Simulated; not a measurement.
# Al2Au4O8, r2SCAN: a self-consistent calculation at fixed positions

Program: an electronic-structure code (development build), plane waves with its own PAW datasets. The cell is a known structure type with other elements put in, at an estimated volume, with no exact symmetry. It was generated, and needn't be a real material.

## Input

Lengths are in Å, energies in eV and positions fractional. Keys for the starting density, mixing and convergence are left out.

```yaml
crystal:
  lattice:
    - [0.07440621, 5.94406685, -0.03604011]
    - [5.98304617, 0.07440621, -0.00293312]
    - [3.03106487, 3.03796669, -4.79183514]
  atoms:
    - { symbol: Al, position: [0.381224, 0.140789, 0.728605] }
    - { symbol: Al, position: [0.61126, 0.867578, 0.289004] }
    - { symbol: Au, position: [0.51455, 0.478741, 0.994779] }
    - { symbol: Au, position: [0.99387, 0.472458, 0.516489] }
    - { symbol: Au, position: [0.032237, 0.487436, 0.016282] }
    - { symbol: Au, position: [0.017326, 0.984589, 0.485133] }
    - { symbol: O, position: [0.332809, 0.501409, 0.32111] }
    - { symbol: O, position: [0.97205, 0.302879, 0.845451] }
    - { symbol: O, position: [0.820752, 0.219413, 0.33132] }
    - { symbol: O, position: [0.648448, 0.824915, 0.885479] }
    - { symbol: O, position: [0.687463, 0.528015, 0.655857] }
    - { symbol: O, position: [0.026539, 0.724016, 0.150274] }
    - { symbol: O, position: [0.182028, 0.829503, 0.660655] }
    - { symbol: O, position: [0.304613, 0.139732, 0.162997] }
kpoints:
  mp_grid: { grid: [4, 4, 4], shift: [0.0, 0.0, 0.0] }
magnetization:
  spin_polarized: false
scf:
  occupations: { method: tetrahedron }
  lower_state_search: "off"
hamiltonian:
  pseudopotentials: { kind: paw }
  xc: r2scan
basis:
  ecutwfc: 500
```

## Result

- Free energy: -58257.8472 eV per cell, -4161.2748 eV per atom (its zero depends on the PAW datasets)
- Valence electrons: 130
- k-points at the start of the run: 36
- Spin: not polarised

Electrons near each atom are the smooth valence density's integral over a sphere (radii in Å: Al 1.40, Au 1.40, O 0.95). The spheres may overlap, only waves up to 11 Å⁻¹ are summed, and the values aren't ionic charges.

| Atom | Electrons |
|---|---|
| Al 1 | 1.47 |
| Al 2 | 1.44 |
| Au 3 | 19.15 |
| Au 4 | 19.75 |
| Au 5 | 19.09 |
| Au 6 | 19.21 |
| O 7 | 5.95 |
| O 8 | 5.82 |
| O 9 | 6.00 |
| O 10 | 5.68 |
| O 11 | 6.13 |
| O 12 | 5.69 |
| O 13 | 5.89 |
| O 14 | 6.01 |

Long-wave Fourier components of the smooth valence density, as its integral over the cell times exp(-iG·r), in electrons:

| h k l | d, Å | Re | Im |
|---|---|---|---|
| 1 0 1 | 5.072 | -35.5 | -2.41 |
| 0 1 1 | 5.070 | -31.0 | -3.26 |
| 0 1 0 | 5.067 | -32.8 | -3.20 |
| 1 0 0 | 5.017 | 34.0 | -3.30 |
| 0 0 1 | 4.772 | 1.82 | -2.33 |
| 1 1 1 | 4.269 | 1.53 | 3.64 |
| 1 -1 0 | 4.164 | -1.12 | -1.29 |
| 1 1 2 | 3.196 | -1.90 | 7.17 |
| 1 1 0 | 3.167 | 2.29 | -4.88 |
| 1 -1 1 | 3.150 | 2.12 | 2.19 |
| 1 -1 -1 | 3.125 | 1.65 | 4.29 |
| 0 2 1 | 2.991 | -19.4 | -0.64 |
| 2 0 1 | 2.971 | 19.9 | -5.50 |
| 1 0 2 | 2.819 | 10.4 | -3.76 |

This state isn't known to be the ground state.
